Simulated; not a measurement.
# Nb2Cu4S8Yb2, PBE: a self-consistent calculation at fixed positions

Program: an electronic-structure code (development build), plane waves with its own PAW datasets. The cell is a slab in vacuum. It was generated, and needn't be a real material.

## Input

Lengths are in Å, energies in eV and positions fractional. Keys for the starting density, mixing and convergence are left out.

```yaml
crystal:
  lattice:
    - [5.50929, 0.0, 0.0]
    - [-0.046867, -7.605388, 0.0]
    - [0.0, 0.0, 19.454954]
  atoms:
    - { symbol: Nb, position: [0.894827, 0.751935, 0.041991] }
    - { symbol: Nb, position: [0.79183, 0.229165, 0.24414] }
    - { symbol: Cu, position: [0.405548, 0.723582, 0.042436] }
    - { symbol: Cu, position: [0.333709, 0.268759, 0.243154] }
    - { symbol: Cu, position: [0.800134, 0.49527, 0.13566] }
    - { symbol: Cu, position: [0.837866, 0.991282, 0.133695] }
    - { symbol: S, position: [0.130068, 0.71934, 0.131964] }
    - { symbol: S, position: [0.133057, 0.212048, 0.146688] }
    - { symbol: S, position: [0.592664, 0.502059, 0.045751] }
    - { symbol: S, position: [0.605019, 0.501853, 0.245802] }
    - { symbol: S, position: [0.640327, 0.995955, 0.033047] }
    - { symbol: S, position: [0.578794, 0.971851, 0.249039] }
    - { symbol: S, position: [0.542703, 0.747977, 0.421168] }
    - { symbol: S, position: [0.077171, 0.2395, 0.346453] }
    - { symbol: Yb, position: [0.070978, 0.782088, 0.314112] }
    - { symbol: Yb, position: [0.511845, 0.23287, 0.453101] }
kpoints:
  mp_grid: { grid: [3, 3, 1], shift: [0.0, 0.0, 0.0] }
magnetization:
  spin_polarized: false
scf:
  occupations: { method: fermi_dirac }
  lower_state_search: "off"
hamiltonian:
  pseudopotentials: { kind: paw }
  xc: pbe
basis:
  ecutwfc: 420
```

## Result

- Free energy: -70416.3306 eV per cell, -4401.0207 eV per atom (its zero depends on the PAW datasets)
- Energy extrapolated to zero smearing: -70416.1788 eV per cell
- Valence electrons: 198
- k-points at the start of the run: 5
- Spin: not polarised

Electrons near each atom are the smooth valence density's integral over a sphere (radii in Å: Nb 1.40, Cu 1.40, S 1.32, Yb 1.40). The spheres may overlap, only waves up to 11 Å⁻¹ are summed, and the values aren't ionic charges.

| Atom | Electrons |
|---|---|
| Nb 1 | 11.58 |
| Nb 2 | 11.43 |
| Cu 3 | 18.99 |
| Cu 4 | 18.74 |
| Cu 5 | 18.73 |
| Cu 6 | 18.65 |
| S 7 | 5.51 |
| S 8 | 5.27 |
| S 9 | 5.70 |
| S 10 | 5.39 |
| S 11 | 5.38 |
| S 12 | 5.33 |
| S 13 | 5.01 |
| S 14 | 5.24 |
| Yb 15 | 21.80 |
| Yb 16 | 21.86 |

Long-wave Fourier components of the smooth valence density, as its integral over the cell times exp(-iG·r), in electrons:

| h k l | d, Å | Re | Im |
|---|---|---|---|
| 0 0 1 | 19.455 | 35.5 | -128 |
| 0 0 2 | 9.727 | -7.53 | -31.9 |
| 0 1 0 | 7.605 | 3.76 | 1.68 |
| 0 1 1 | 7.083 | -15.3 | 34.7 |
| 0 1 -1 | 7.083 | 2.05 | 41.1 |
| 0 0 3 | 6.485 | -3.43 | -29.5 |
| 0 1 2 | 5.992 | 7.57 | 31.9 |
| 0 1 -2 | 5.992 | -12.2 | 18.4 |
| 1 0 0 | 5.509 | -8.86 | 19.1 |
| 1 0 1 | 5.301 | 24.3 | 10.2 |
| 1 0 -1 | 5.301 | 4.78 | 31.5 |
| 0 1 3 | 4.935 | 29.2 | 49.6 |
| 0 1 -3 | 4.935 | -25.2 | 47.0 |
| 0 0 4 | 4.864 | 13.4 | -14.7 |

This state isn't known to be the ground state.
